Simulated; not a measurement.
# STl2, a composed functional: a self-consistent calculation at fixed positions

Program: an electronic-structure code (development build), plane waves with its own PAW datasets. The cell is a known structure type with other elements put in, at an estimated volume. It was generated, and needn't be a real material.

## Input

Lengths are in Å, energies in eV and positions fractional. Keys for the starting density, mixing and convergence are left out.

```yaml
crystal:
  lattice:
    - [0.0, 3.607713, 3.607713]
    - [3.607713, 0.0, 3.607713]
    - [3.607713, 3.607713, 0.0]
  atoms:
    - { symbol: S, position: [0.0, 0.0, 0.0] }
    - { symbol: Tl, position: [0.25, 0.25, 0.25] }
    - { symbol: Tl, position: [0.75, 0.75, 0.75] }
kpoints:
  mp_grid: { grid: [3, 3, 3], shift: [0, 0, 0] }
magnetization:
  spin_polarized: false
scf:
  occupations: { method: fermi_dirac }
hamiltonian:
  pseudopotentials: { kind: paw }
  xc: { exchange: pbesol, correlation: pbesol, exx: { coeff: 0.238 } }
basis:
  ecutwfc: 420
```

## Result

The hybrid ran on the mesh above. Its free energy and density were then corrected to a 4×4×4 mesh, by adding the change that a PBEsol run showed between the two meshes.

- Free energy: -23561.4145 eV per cell, -7853.8048 eV per atom (its zero depends on the PAW datasets)
- Valence electrons: 32
- k-points at the start of the run: 4
- Spin: not polarised

Electrons near each atom are the smooth valence density's integral over a sphere (radii in Å: S 1.32, Tl 1.40). The spheres may overlap, only waves up to 11 Å⁻¹ are summed, and the values aren't ionic charges.

| Atom | Electrons |
|---|---|
| S 1 | 5.15 |
| Tl 2 | 11.18 |
| Tl 3 | 11.18 |

Long-wave Fourier components of the smooth valence density, as its integral over the cell times exp(-iG·r), in electrons:

| h k l | d, Å | Re | Im |
|---|---|---|---|
| 0 1 0 | 4.166 | 4.08 | 0.00 |
| 1 0 0 | 4.166 | 4.08 | 0.00 |
| 0 0 1 | 4.166 | 4.08 | 0.00 |
| 1 1 1 | 4.166 | 4.08 | 0.00 |
| 0 1 1 | 3.608 | -13.0 | 0.00 |
| 1 0 1 | 3.608 | -13.0 | 0.00 |
| 1 1 0 | 3.608 | -13.0 | 0.00 |
| 0 1 -1 | 2.551 | 13.2 | 0.00 |
| 1 0 -1 | 2.551 | 13.2 | 0.00 |
| 1 -1 0 | 2.551 | 13.2 | 0.00 |
| 1 2 1 | 2.551 | 13.2 | 0.00 |
| 2 1 1 | 2.551 | 13.2 | 0.00 |
| 1 1 2 | 2.551 | 13.2 | 0.00 |
| 1 -1 1 | 2.175 | 1.06 | 0.00 |

This state isn't known to be the ground state.
